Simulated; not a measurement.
# WSr2O6Co, r2SCAN: a self-consistent calculation at fixed positions

Program: an electronic-structure code (development build), plane waves with its own PAW datasets. The cell is a slab in vacuum. It was generated, and needn't be a real material.

## Input

Lengths are in Å, energies in eV and positions fractional. Keys for the starting density, mixing and convergence are left out.

```yaml
crystal:
  lattice:
    - [5.634984, 0.0, 0.0]
    - [-2.886823, -4.816854, 0.0]
    - [0.0, 0.0, 20.46405857]
  atoms:
    - { symbol: W, position: [0.785481, 0.200511, 0.53066053], spin: 1.0 }
    - { symbol: Sr, position: [0.446747, 0.532581, 0.58234021], spin: 0.0 }
    - { symbol: Sr, position: [0.118194, 0.860108, 0.47209848], spin: 0.0 }
    - { symbol: O, position: [0.954538, 0.030408, 0.58463762], spin: 0.0 }
    - { symbol: O, position: [0.947715, 0.525809, 0.58449803], spin: 0.0 }
    - { symbol: O, position: [0.620247, 0.369329, 0.47270888], spin: 0.0 }
    - { symbol: O, position: [0.627722, 0.875636, 0.4734365], spin: 0.0 }
    - { symbol: O, position: [0.112355, 0.359114, 0.47359585], spin: 0.0 }
    - { symbol: O, position: [0.444524, 0.020564, 0.58303556], spin: 0.0 }
    - { symbol: Co, position: [0.466, 0.532591, 0.41536238], spin: 3.0 }
kpoints:
  mp_grid: { grid: [4, 4, 1], shift: [0.5, 0.5, 0.0] }
magnetization:
  spin_polarized: true
scf:
  occupations: { method: fermi_dirac }
hamiltonian:
  pseudopotentials: { kind: paw }
  xc: r2scan
efield:
  axis: 3
  dipole_correction: true
basis:
  ecutwfc: 500
```

## Result

- Free energy: -26054.7642 eV per cell, -2605.4764 eV per atom (its zero depends on the PAW datasets)
- Energy extrapolated to zero smearing: -26054.7419 eV per cell
- Valence electrons: 87
- k-points at the start of the run: 8
- Spin: collinear
- Total spin moment of the cell: about 3.0 μB

Electrons near each atom are the smooth valence density's integral over a sphere (radii in Å: W 1.40, Sr 1.40, O 0.95, Co 1.39). The spheres may overlap, only waves up to 11 Å⁻¹ are summed, and the values aren't ionic charges. The spin moments are the program's own, from other spheres that don't overlap.

| Atom | Electrons | Spin moment, μB |
|---|---|---|
| W 1 | 13.09 | 0.00 |
| Sr 2 | 7.95 | 0.00 |
| Sr 3 | 7.97 | 0.00 |
| O 4 | 5.61 | 0.02 |
| O 5 | 5.65 | 0.01 |
| O 6 | 5.72 | 0.10 |
| O 7 | 5.73 | 0.09 |
| O 8 | 5.72 | 0.07 |
| O 9 | 5.62 | 0.02 |
| Co 10 | 16.25 | 2.32 |

Long-wave Fourier components of the smooth valence density, as its integral over the cell times exp(-iG·r), in electrons:

| h k l | d, Å | Re | Im |
|---|---|---|---|
| 0 0 1 | 20.464 | -79.3 | 3.38 |
| 0 0 2 | 10.232 | 58.8 | -5.02 |
| 0 0 3 | 6.821 | -31.9 | 3.93 |
| 0 0 4 | 5.116 | 6.30 | -0.27 |
| 1 -1 0 | 4.894 | 5.34 | 10.8 |
| 1 0 0 | 4.833 | -11.7 | 5.69 |
| 0 1 0 | 4.817 | -11.3 | -5.41 |
| 1 -1 1 | 4.760 | -2.17 | -17.7 |
| 1 -1 -1 | 4.760 | -4.99 | -1.75 |
| 1 0 1 | 4.704 | 6.59 | 1.18 |
| 1 0 -1 | 4.704 | 12.8 | -13.0 |
| 0 1 1 | 4.689 | 12.5 | 12.8 |
| 0 1 -1 | 4.689 | 6.07 | -1.56 |
| 1 -1 2 | 4.415 | -3.23 | 20.8 |

This state isn't known to be the ground state.
